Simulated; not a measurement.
# Ca2Ti2N3, r2SCAN +U: a self-consistent calculation at fixed positions

Program: an electronic-structure code (development build), plane waves with its own PAW datasets. The cell is a crystal's, with a point defect. It was generated, and needn't be a real material.

## Input

Lengths are in Å, energies in eV and positions fractional. Keys for the starting density, mixing and convergence are left out.

```yaml
crystal:
  lattice:
    - [3.990008, 0.032631, -2.9e-05]
    - [0.02995, 3.632646, -0.00433]
    - [-5.6e-05, -0.009038, 7.654976]
  atoms:
    - { symbol: Ca, position: [0.260697, 0.748065, 0.846642] }
    - { symbol: Ca, position: [0.746973, 0.257266, 0.14763] }
    - { symbol: Ti, position: [0.240462, 0.750761, 0.41499], spin: 1.0 }
    - { symbol: Ti, position: [0.742403, 0.247995, 0.580051], spin: -1.0 }
    - { symbol: "N", position: [0.237086, 0.248544, 0.525097] }
    - { symbol: "N", position: [0.74554, 0.757473, 0.478874] }
    - { symbol: "N", position: [0.259698, 0.74915, 0.157284] }
kpoints:
  mp_grid: { grid: [5, 5, 3], shift: [0.5, 0.5, 0.0] }
magnetization:
  spin_polarized: true
scf:
  occupations: { method: fermi_dirac, width: 0.0552 }
  lower_state_search: "off"
hamiltonian:
  pseudopotentials: { kind: paw }
  xc: r2scan
  hubbard:
    projectors: all-electron-ortho-atomic
    sites: [{ species: Ti, l: d, u: 6.2, j: 0.51 }]
total_charge: 1
basis:
  ecutwfc: 500
```

## Result

- Free energy: -9816.3187 eV per cell, -1402.3312 eV per atom (its zero depends on the PAW datasets)
- Energy extrapolated to zero smearing: -9816.3166 eV per cell
- Valence electrons: 58
- k-points at the start of the run: 38
- Spin: collinear
- Total spin moment of the cell: about 0.0 μB

Electrons near each atom are the smooth valence density's integral over a sphere (radii in Å: Ca 1.40, Ti 1.40, N 1.02). The spheres may overlap, only waves up to 11 Å⁻¹ are summed, and the values aren't ionic charges. The spin moments are the program's own, from other spheres that don't overlap.

| Atom | Electrons | Spin moment, μB |
|---|---|---|
| Ca 1 | 8.40 | 0.07 |
| Ca 2 | 8.34 | 0.02 |
| Ti 3 | 11.51 | 0.02 |
| Ti 4 | 11.40 | -0.51 |
| N 5 | 5.08 | 0.05 |
| N 6 | 5.09 | 0.07 |
| N 7 | 4.75 | 0.02 |

Long-wave Fourier components of the smooth valence density, as its integral over the cell times exp(-iG·r), in electrons:

| h k l | d, Å | Re | Im |
|---|---|---|---|
| 0 0 1 | 7.655 | -15.2 | -4.10 |
| 1 0 0 | 3.990 | -0.53 | -4.08 |
| 0 0 2 | 3.828 | 10.6 | -4.05 |
| 0 1 0 | 3.632 | -0.03 | 3.98 |
| 1 0 1 | 3.538 | -0.71 | -2.61 |
| 1 0 -1 | 3.538 | -0.76 | -1.80 |
| 0 1 -1 | 3.285 | -2.73 | 1.91 |
| 0 1 1 | 3.279 | 1.62 | 2.27 |
| 1 0 2 | 2.762 | 16.8 | 2.50 |
| 1 0 -2 | 2.762 | -15.9 | 1.60 |
| 1 1 0 | 2.708 | 20.2 | -0.07 |
| 1 -1 0 | 2.664 | -19.9 | 0.11 |
| 0 1 -2 | 2.638 | 19.8 | -2.01 |
| 0 1 2 | 2.632 | -19.1 | -1.69 |

This state isn't known to be the ground state.
